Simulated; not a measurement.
# O8Be6La2, r2SCAN: a self-consistent calculation at fixed positions

Program: an electronic-structure code (development build), plane waves with its own PAW datasets. The cell is a known structure type with other elements put in, at an estimated volume. It was generated, and needn't be a real material.

## Input

Lengths are in Å, energies in eV and positions fractional. Keys for the starting density, mixing and convergence are left out.

```yaml
crystal:
  lattice:
    - [4.630666, 0.0, 0.0]
    - [-2.315333, 4.010275, 0.0]
    - [0.0, 0.0, 8.997161]
  atoms:
    - { symbol: O, position: [0.66667, 0.33333, 0.25] }
    - { symbol: O, position: [0.33333, 0.66667, 0.75] }
    - { symbol: Be, position: [0.0, 0.0, 0.0] }
    - { symbol: Be, position: [0.0, 0.0, 0.5] }
    - { symbol: O, position: [0.66629, 0.0, 0.0] }
    - { symbol: O, position: [0.33371, 0.33371, 0.5] }
    - { symbol: O, position: [0.0, 0.66629, 0.0] }
    - { symbol: O, position: [0.66629, 0.0, 0.5] }
    - { symbol: O, position: [0.33371, 0.33371, 0.0] }
    - { symbol: O, position: [0.0, 0.66629, 0.5] }
    - { symbol: La, position: [0.33333, 0.66667, 0.25] }
    - { symbol: La, position: [0.66667, 0.33333, 0.75] }
    - { symbol: Be, position: [0.33333, 0.66667, 0.57075] }
    - { symbol: Be, position: [0.33334, 0.66667, 0.92925] }
    - { symbol: Be, position: [0.66667, 0.33333, 0.07075] }
    - { symbol: Be, position: [0.66667, 0.33334, 0.42925] }
kpoints:
  mp_grid: { grid: [5, 5, 2], shift: [0.0, 0.0, 0.0] }
magnetization:
  spin_polarized: false
scf:
  occupations: { method: fermi_dirac }
  lower_state_search: "off"
hamiltonian:
  pseudopotentials: { kind: paw }
  xc: r2scan
basis:
  ecutwfc: 500
```

## Result

- Free energy: -17663.2482 eV per cell, -1103.9530 eV per atom (its zero depends on the PAW datasets)
- Energy extrapolated to zero smearing: -17663.1509 eV per cell
- Valence electrons: 82
- k-points at the start of the run: 10
- Spin: not polarised

Electrons near each atom are the smooth valence density's integral over a sphere (radii in Å: O 0.95, Be 1.31, La 1.40). The spheres may overlap, only waves up to 11 Å⁻¹ are summed, and the values aren't ionic charges.

| Atom | Electrons |
|---|---|
| O 1 | 5.83 |
| O 2 | 5.83 |
| Be 3 | 4.76 |
| Be 4 | 4.76 |
| O 5 | 5.91 |
| O 6 | 5.91 |
| O 7 | 5.91 |
| O 8 | 5.91 |
| O 9 | 5.91 |
| O 10 | 5.91 |
| La 11 | 8.17 |
| La 12 | 8.17 |
| Be 13 | 4.36 |
| Be 14 | 4.36 |
| Be 15 | 4.36 |
| Be 16 | 4.36 |

Long-wave Fourier components of the smooth valence density, as its integral over the cell times exp(-iG·r), in electrons:

| h k l | d, Å | Re | Im |
|---|---|---|---|
| 0 0 2 | 4.499 | 12.8 | 0.00 |
| 0 1 0 | 4.010 | -11.1 | 0.00 |
| 1 0 0 | 4.010 | -11.1 | 0.00 |
| 1 -1 0 | 4.010 | -11.1 | 0.00 |
| 0 1 1 | 3.663 | -0.68 | 0.00 |
| 0 1 -1 | 3.663 | 0.68 | 0.00 |
| 1 0 1 | 3.663 | 0.68 | 0.00 |
| 1 0 -1 | 3.663 | -0.68 | 0.00 |
| 1 -1 1 | 3.663 | -0.68 | 0.00 |
| 1 -1 -1 | 3.663 | 0.68 | 0.00 |
| 0 1 2 | 2.994 | 8.83 | 0.00 |
| 0 1 -2 | 2.994 | 8.83 | 0.00 |
| 1 0 2 | 2.994 | 8.83 | 0.00 |
| 1 0 -2 | 2.994 | 8.83 | 0.00 |

This state isn't known to be the ground state.
